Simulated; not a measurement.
# Si4Er2S4, a composed functional: a self-consistent calculation at fixed positions

Program: an electronic-structure code (development build), plane waves with its own PAW datasets. The cell is a slab in vacuum. It was generated, and needn't be a real material.

## Input

Lengths are in Å, energies in eV and positions fractional. Keys for the starting density, mixing and convergence are left out.

```yaml
crystal:
  lattice:
    - [5.990838, 0.0, 0.0]
    - [1.4833, -3.966498, 0.0]
    - [0.0, 0.0, 14.888477]
  atoms:
    - { symbol: Si, position: [0.48595, 0.311077, 0.227551] }
    - { symbol: Si, position: [0.767203, 0.094685, 0.502684] }
    - { symbol: Si, position: [0.78381, 0.620972, 0.032542] }
    - { symbol: Si, position: [0.107952, 0.451844, 0.298066] }
    - { symbol: Er, position: [0.131994, 0.923686, 0.13891] }
    - { symbol: Er, position: [0.435878, 0.826662, 0.403517] }
    - { symbol: S, position: [0.580723, 0.203297, 0.065804] }
    - { symbol: S, position: [0.861414, 0.084178, 0.340697] }
    - { symbol: S, position: [0.704551, 0.659628, 0.190093] }
    - { symbol: S, position: [0.031425, 0.506694, 0.454062] }
kpoints:
  mp_grid: { grid: [3, 5, 1], shift: [0.5, 0.0, 0.0] }
magnetization:
  spin_polarized: false
scf:
  occupations: { method: fermi_dirac }
  lower_state_search: "off"
hamiltonian:
  pseudopotentials: { kind: paw }
  xc: { exchange: { pbe: 0.13, rpw86: 0.87 }, correlation: pbe }
basis:
  ecutwfc: 420
```

## Result

- Free energy: -30531.3905 eV per cell, -3053.1390 eV per atom (its zero depends on the PAW datasets)
- Energy extrapolated to zero smearing: -30530.8007 eV per cell
- Valence electrons: 84
- k-points at the start of the run: 8
- Spin: not polarised

Electrons near each atom are the smooth valence density's integral over a sphere (radii in Å: Si 1.40, Er 1.40, S 1.32). The spheres may overlap, only waves up to 11 Å⁻¹ are summed, and the values aren't ionic charges.

| Atom | Electrons |
|---|---|
| Si 1 | 3.35 |
| Si 2 | 2.92 |
| Si 3 | 3.09 |
| Si 4 | 3.34 |
| Er 5 | 19.92 |
| Er 6 | 19.91 |
| S 7 | 5.33 |
| S 8 | 5.35 |
| S 9 | 5.43 |
| S 10 | 5.29 |

Long-wave Fourier components of the smooth valence density, as its integral over the cell times exp(-iG·r), in electrons:

| h k l | d, Å | Re | Im |
|---|---|---|---|
| 0 0 1 | 14.889 | -5.78 | -51.1 |
| 0 0 2 | 7.444 | 5.79 | -1.19 |
| 1 0 0 | 5.611 | -2.12 | -8.56 |
| 1 0 1 | 5.251 | 2.93 | -0.09 |
| 1 0 -1 | 5.251 | 19.8 | 0.49 |
| 0 0 3 | 4.963 | -11.9 | -30.5 |
| 1 0 2 | 4.481 | -8.63 | -15.6 |
| 1 0 -2 | 4.481 | -2.80 | 19.5 |
| 0 1 0 | 3.966 | 18.8 | 18.2 |
| 1 1 0 | 3.958 | 11.0 | -16.5 |
| 0 1 1 | 3.833 | 15.1 | -19.5 |
| 0 1 -1 | 3.833 | -9.50 | 7.00 |
| 1 1 1 | 3.825 | -1.02 | -1.29 |
| 1 1 -1 | 3.825 | 21.9 | 18.1 |

This state isn't known to be the ground state.
